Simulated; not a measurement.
# U2Se6Mn2, r2SCAN: a self-consistent calculation at fixed positions

Program: an electronic-structure code (development build), plane waves with its own PAW datasets. The cell is a known structure type with other elements put in, at an estimated volume. It was generated, and needn't be a real material.

## Input

Lengths are in Å, energies in eV and positions fractional. Keys for the starting density, mixing and convergence are left out.

```yaml
crystal:
  lattice:
    - [3.982202, 0.0, 0.0]
    - [1.991101, -6.320995, 0.0]
    - [0.0, 0.0, -9.177225]
  atoms:
    - { symbol: U, position: [0.74907, 0.50186, 0.75] }
    - { symbol: U, position: [0.25093, 0.49814, 0.25] }
    - { symbol: Se, position: [0.08274, 0.83452, 0.75] }
    - { symbol: Se, position: [0.91726, 0.16548, 0.25] }
    - { symbol: Mn, position: [0.0, 0.0, 0.0] }
    - { symbol: Mn, position: [0.0, 0.0, 0.5] }
    - { symbol: Se, position: [0.35502, 0.28996, 0.94136] }
    - { symbol: Se, position: [0.64498, 0.71004, 0.44136] }
    - { symbol: Se, position: [0.64498, 0.71004, 0.05864] }
    - { symbol: Se, position: [0.35502, 0.28996, 0.55864] }
kpoints:
  mp_grid: { grid: [5, 3, 2], shift: [0.5, 0.0, 0.5] }
magnetization:
  spin_polarized: false
scf:
  occupations: { method: fermi_dirac }
  lower_state_search: standard
hamiltonian:
  pseudopotentials: { kind: paw }
  xc: r2scan
basis:
  ecutwfc: 500
```

## Result

- Free energy: -68880.1305 eV per cell, -6888.0131 eV per atom (its zero depends on the PAW datasets)
- Energy extrapolated to zero smearing: -68879.7419 eV per cell
- Valence electrons: 154
- k-points at the start of the run: 8
- Spin: not polarised

Electrons near each atom are the smooth valence density's integral over a sphere (radii in Å: U 1.40, Se 1.40, Mn 1.40). The spheres may overlap, only waves up to 11 Å⁻¹ are summed, and the values aren't ionic charges.

| Atom | Electrons |
|---|---|
| U 1 | 10.74 |
| U 2 | 10.74 |
| Se 3 | 15.16 |
| Se 4 | 15.16 |
| Mn 5 | 14.13 |
| Mn 6 | 14.13 |
| Se 7 | 15.07 |
| Se 8 | 15.07 |
| Se 9 | 15.07 |
| Se 10 | 15.07 |

Long-wave Fourier components of the smooth valence density, as the integral over the cell of the density times exp(-iG·r), in electrons:

| h k l | d, Å | Re | Im |
|---|---|---|---|
| 0 1 0 | 6.321 | 5.68 | 0.00 |
| 0 1 1 | 5.206 | -4.85 | 0.00 |
| 0 1 -1 | 5.206 | 4.85 | 0.00 |
| 0 0 2 | 4.589 | 20.0 | 0.00 |
| 1 0 0 | 3.798 | 14.4 | 0.00 |
| 1 1 0 | 3.798 | 14.4 | 0.00 |
| 0 1 2 | 3.713 | 16.2 | 0.00 |
| 0 1 -2 | 3.713 | 16.2 | 0.00 |
| 1 0 1 | 3.510 | 12.1 | 0.00 |
| 1 0 -1 | 3.510 | -12.1 | 0.00 |
| 1 1 1 | 3.510 | -12.1 | 0.00 |
| 1 1 -1 | 3.510 | 12.1 | 0.00 |
| 0 2 0 | 3.160 | -17.2 | 0.00 |
| 0 2 1 | 2.988 | -26.3 | 0.00 |

This state isn't known to be the ground state. Spin polarisation was switched off, and a magnetic state may lie much lower.
